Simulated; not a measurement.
# ErCaF6, PBE: a self-consistent calculation at fixed positions

Program: an electronic-structure code (development build), plane waves with its own PAW datasets. The cell is a known structure type with other elements put in, at an estimated volume. It was generated, and needn't be a real material.

## Input

Lengths are in Å, energies in eV and positions fractional. Keys for the starting density, mixing and convergence are left out.

```yaml
crystal:
  lattice:
    - [2.76223933, 4.78433752, 0.0]
    - [-2.76223933, 4.78433752, 0.0]
    - [0.0, -3.18955802, 4.88430767]
  atoms:
    - { symbol: Er, position: [0.0, 0.0, 0.0], spin: 3, spin_axis: [0.5, 0.86603, 0.0] }
    - { symbol: Ca, position: [0.5, 0.5, 0.5] }
    - { symbol: F, position: [0.22, 0.63, 0.775] }
    - { symbol: F, position: [0.925, 0.22, 0.775] }
    - { symbol: F, position: [0.63, 0.925, 0.775] }
    - { symbol: F, position: [0.78, 0.37, 0.225] }
    - { symbol: F, position: [0.075, 0.78, 0.225] }
    - { symbol: F, position: [0.37, 0.075, 0.225] }
kpoints:
  mp_grid: { grid: [4, 4, 4], shift: [0.0, 0.0, 0.0] }
magnetization:
  noncollinear: true
  spin_orbit: false
scf:
  occupations: { method: gaussian, width: 0.0137 }
hamiltonian:
  pseudopotentials: { kind: paw }
  xc: pbe
basis:
  ecutwfc: 420
```

## Result

The moments were held by a constraint that the input above leaves out: spin_locking {"lock_directions": true}.

- Free energy: -18763.8048 eV per cell, -2345.4756 eV per atom (its zero depends on the PAW datasets)
- Energy extrapolated to zero smearing: -18763.8048 eV per cell
- Valence electrons: 74
- k-points at the start of the run: 14
- Spin: spinor wavefunctions
- Total spin moment of the cell: about (2.0, 3.5, 0.0) μB

Electrons near each atom are the smooth valence density's integral over a sphere (radii in Å: Er 1.40, Ca 1.40, F 0.96). The spheres may overlap, only waves up to 11 Å⁻¹ are summed, and the values aren't ionic charges. The spin moments are the program's own, under a smooth weight round each atom that overlaps its neighbours', so an atom can show some of a neighbour's spin and they needn't add up to the total.

| Atom | Electrons | Spin moment (x, y, z), μB |
|---|---|---|
| Er 1 | 20.97 | 1.65, 2.86, 0.00 |
| Ca 2 | 8.36 | 0.01, 0.01, 0.00 |
| F 3 | 6.74 | 0.11, 0.19, 0.00 |
| F 4 | 6.74 | 0.11, 0.19, 0.00 |
| F 5 | 6.74 | 0.11, 0.19, 0.00 |
| F 6 | 6.74 | 0.11, 0.19, 0.00 |
| F 7 | 6.74 | 0.11, 0.19, 0.00 |
| F 8 | 6.74 | 0.11, 0.19, 0.00 |

Long-wave Fourier components of the smooth valence density, as its integral over the cell times exp(-iG·r), in electrons:

| h k l | d, Å | Re | Im |
|---|---|---|---|
| 0 0 1 | 4.884 | 16.6 | 0.00 |
| 1 0 0 | 4.548 | 15.3 | 0.00 |
| 0 1 0 | 4.548 | 15.3 | 0.00 |
| 1 1 -1 | 4.548 | 15.3 | 0.00 |
| 1 0 -1 | 4.006 | 26.6 | 0.00 |
| 0 1 -1 | 4.006 | 26.6 | 0.00 |
| 1 1 0 | 4.006 | 26.6 | 0.00 |
| 1 0 1 | 2.909 | 18.0 | 0.00 |
| 0 1 1 | 2.909 | 18.0 | 0.00 |
| 1 1 -2 | 2.909 | 18.0 | 0.00 |
| 1 -1 0 | 2.762 | 4.07 | 0.00 |
| 2 1 -1 | 2.762 | 4.07 | 0.00 |
| 1 2 -1 | 2.762 | 4.07 | 0.00 |
| 1 0 -2 | 2.499 | 4.66 | 0.00 |

An open f shell has many self-consistent states, and a run often ends in a higher one.
